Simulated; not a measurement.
# Co4F6, r2SCAN +U: a self-consistent calculation at fixed positions

Program: an electronic-structure code (development build), plane waves with its own PAW datasets. The cell is a known structure type with other elements put in, at an estimated volume. It was generated, and needn't be a real material.

## Input

Lengths are in Å, energies in eV and positions fractional. Keys for the starting density, mixing and convergence are left out.

```yaml
crystal:
  lattice:
    - [5.119506, 0.0, 0.0]
    - [-2.559753, 4.433624, 0.0]
    - [0.0, -2.955746, 4.682775]
  atoms:
    - { symbol: Co, position: [0.3473, 0.6946, 0.0419], spin: 3.0 }
    - { symbol: Co, position: [0.1527, 0.3054, 0.4581], spin: -3.0 }
    - { symbol: Co, position: [0.6527, 0.3054, 0.9581], spin: 3.0 }
    - { symbol: Co, position: [0.8473, 0.6946, 0.5419], spin: 3.0 }
    - { symbol: F, position: [0.558, 0.5, 0.75] }
    - { symbol: F, position: [0.25, 0.808, 0.75] }
    - { symbol: F, position: [0.942, 0.192, 0.75] }
    - { symbol: F, position: [0.442, 0.5, 0.25] }
    - { symbol: F, position: [0.75, 0.192, 0.25] }
    - { symbol: F, position: [0.058, 0.808, 0.25] }
kpoints:
  mp_grid: { grid: [4, 5, 4], shift: [0.0, 0.5, 0.5] }
magnetization:
  spin_polarized: true
scf:
  occupations: { method: gaussian, width: 0.0704 }
hamiltonian:
  pseudopotentials: { kind: paw }
  xc: r2scan
  hubbard:
    projectors: all-electron-ortho-atomic
    sites: [{ species: Co, l: d, u_eff: 4.42 }]
basis:
  ecutwfc: 500
```

## Result

- Free energy: -25381.0473 eV per cell, -2538.1047 eV per atom (its zero depends on the PAW datasets)
- Energy extrapolated to zero smearing: -25381.0473 eV per cell
- Valence electrons: 110
- k-points at the start of the run: 40
- Spin: collinear
- Total spin moment of the cell: about 4.0 μB

Electrons near each atom are the smooth valence density's integral over a sphere (radii in Å: Co 1.39, F 0.96). The spheres may overlap, only waves up to 11 Å⁻¹ are summed, and the values aren't ionic charges. The spin moments are the program's own, from other spheres that don't overlap.

| Atom | Electrons | Spin moment, μB |
|---|---|---|
| Co 1 | 16.81 | 1.78 |
| Co 2 | 16.32 | -2.64 |
| Co 3 | 16.34 | 2.61 |
| Co 4 | 16.80 | 1.84 |
| F 5 | 6.81 | 0.03 |
| F 6 | 6.81 | 0.03 |
| F 7 | 6.81 | 0.03 |
| F 8 | 6.81 | 0.02 |
| F 9 | 6.81 | 0.02 |
| F 10 | 6.81 | 0.02 |

Long-wave Fourier components of the smooth valence density, as its integral over the cell times exp(-iG·r), in electrons:

| h k l | d, Å | Re | Im |
|---|---|---|---|
| 1 0 -1 | 3.749 | -22.2 | -0.67 |
| 1 -1 1 | 3.749 | -22.2 | 0.67 |
| 0 1 0 | 3.749 | -22.2 | 0.67 |
| 0 1 -2 | 2.753 | -33.9 | 0.36 |
| 1 0 1 | 2.753 | -33.9 | -0.36 |
| 1 -1 -1 | 2.753 | -33.9 | 0.36 |
| 2 -1 0 | 2.560 | 31.7 | 0.00 |
| 1 1 -1 | 2.560 | 31.7 | 0.00 |
| 1 -2 1 | 2.560 | 31.7 | 0.00 |
| 0 0 2 | 2.341 | 9.95 | -0.20 |
| 2 -1 1 | 2.246 | -22.7 | 0.00 |
| 2 -1 -1 | 2.246 | 22.7 | 0.01 |
| 1 1 0 | 2.246 | 22.7 | -0.01 |
| 1 1 -2 | 2.246 | -22.7 | 0.00 |

A later search on this cell and these settings reached a state 3.0 meV per atom lower, so the state above isn't the ground state.
